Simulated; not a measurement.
# BaNiY2O5, r2SCAN +U: a self-consistent calculation at fixed positions

Program: an electronic-structure code (development build), plane waves with its own PAW datasets. The cell matches entry 2002505 of the Crystallography Open Database, at 0.967 times its volume per atom.

## Input

Lengths are in Å, energies in eV and positions fractional. Keys for the starting density, mixing and convergence are left out.

```yaml
crystal:
  lattice:
    - [-1.85967966, 2.84974522, 5.59570241]
    - [1.85967966, -2.84974522, 5.59570241]
    - [1.85967966, 2.84974522, -5.59570241]
  atoms:
    - { symbol: Ba, position: [0.0, 0.0, 0.0] }
    - { symbol: Ni, position: [0.5, 0.5, 0.0] }
    - { symbol: "Y", position: [0.7025, 0.2025, 0.5] }
    - { symbol: "Y", position: [0.2975, 0.7975, 0.5] }
    - { symbol: O, position: [0.111, 0.3512, 0.7598] }
    - { symbol: O, position: [0.5914, 0.3512, 0.2402] }
    - { symbol: O, position: [0.889, 0.6488, 0.2402] }
    - { symbol: O, position: [0.4086, 0.6488, 0.7598] }
    - { symbol: O, position: [0.5, 0.0, 0.5] }
kpoints:
  mp_grid: { grid: [4, 5, 6], shift: [0.0, 0.0, 0.0] }
magnetization:
  spin_polarized: true
scf:
  occupations: { method: tetrahedron }
hamiltonian:
  pseudopotentials: { kind: paw }
  xc: r2scan
  hubbard:
    projectors: all-electron-ortho-atomic
    sites: [{ species: Ni, l: d, u_eff: 6.31 }]
basis:
  ecutwfc: 500
```

## Result

- Free energy: -22385.4704 eV per cell, -2487.2745 eV per atom (its zero depends on the PAW datasets)
- Valence electrons: 80
- k-points at the start of the run: 62
- Spin: collinear
- Total spin moment of the cell: about 2.0 μB

Electrons near each atom are the smooth valence density's integral over a sphere (radii in Å: Ba 1.40, Ni 1.38, Y 1.40, O 0.95). The spheres may overlap, only waves up to 11 Å⁻¹ are summed, and the values aren't ionic charges. The spin moments are the program's own, from other spheres that don't overlap.

| Atom | Electrons | Spin moment, μB |
|---|---|---|
| Ba 1 | 7.37 | 0.00 |
| Ni 2 | 18.09 | 1.69 |
| Y 3 | 9.08 | 0.00 |
| Y 4 | 9.08 | 0.00 |
| O 5 | 5.74 | 0.04 |
| O 6 | 5.74 | 0.04 |
| O 7 | 5.74 | 0.04 |
| O 8 | 5.74 | 0.04 |
| O 9 | 5.90 | 0.04 |

Eigenvalues of the Hubbard occupation matrices (spin up; spin down):

- Ni 2 3d: 0.99 0.99 1.00 1.00 1.00; 0.10 0.15 0.99 0.99 1.00

Long-wave Fourier components of the smooth valence density, as its integral over the cell times exp(-iG·r), in electrons:

| h k l | d, Å | Re | Im |
|---|---|---|---|
| 1 1 -1 | 5.596 | 8.27 | 0.00 |
| 0 1 -1 | 5.079 | -20.6 | 0.00 |
| 1 0 0 | 5.079 | -20.6 | 0.00 |
| 0 1 0 | 3.530 | -13.2 | 0.00 |
| 1 0 -1 | 3.530 | -13.2 | 0.00 |
| 1 2 -2 | 3.121 | -4.96 | 0.00 |
| 2 1 -1 | 3.121 | -4.96 | 0.00 |
| 0 0 1 | 3.115 | 2.62 | 0.00 |
| 1 -1 0 | 3.115 | 2.62 | 0.00 |
| 1 -1 1 | 2.850 | 12.9 | 0.00 |
| 2 2 -2 | 2.798 | 9.52 | 0.00 |
| 0 2 -1 | 2.722 | 18.9 | 0.00 |
| 1 1 0 | 2.722 | 18.9 | 0.00 |
| 1 1 -2 | 2.722 | 18.9 | 0.00 |

This state isn't known to be the ground state.
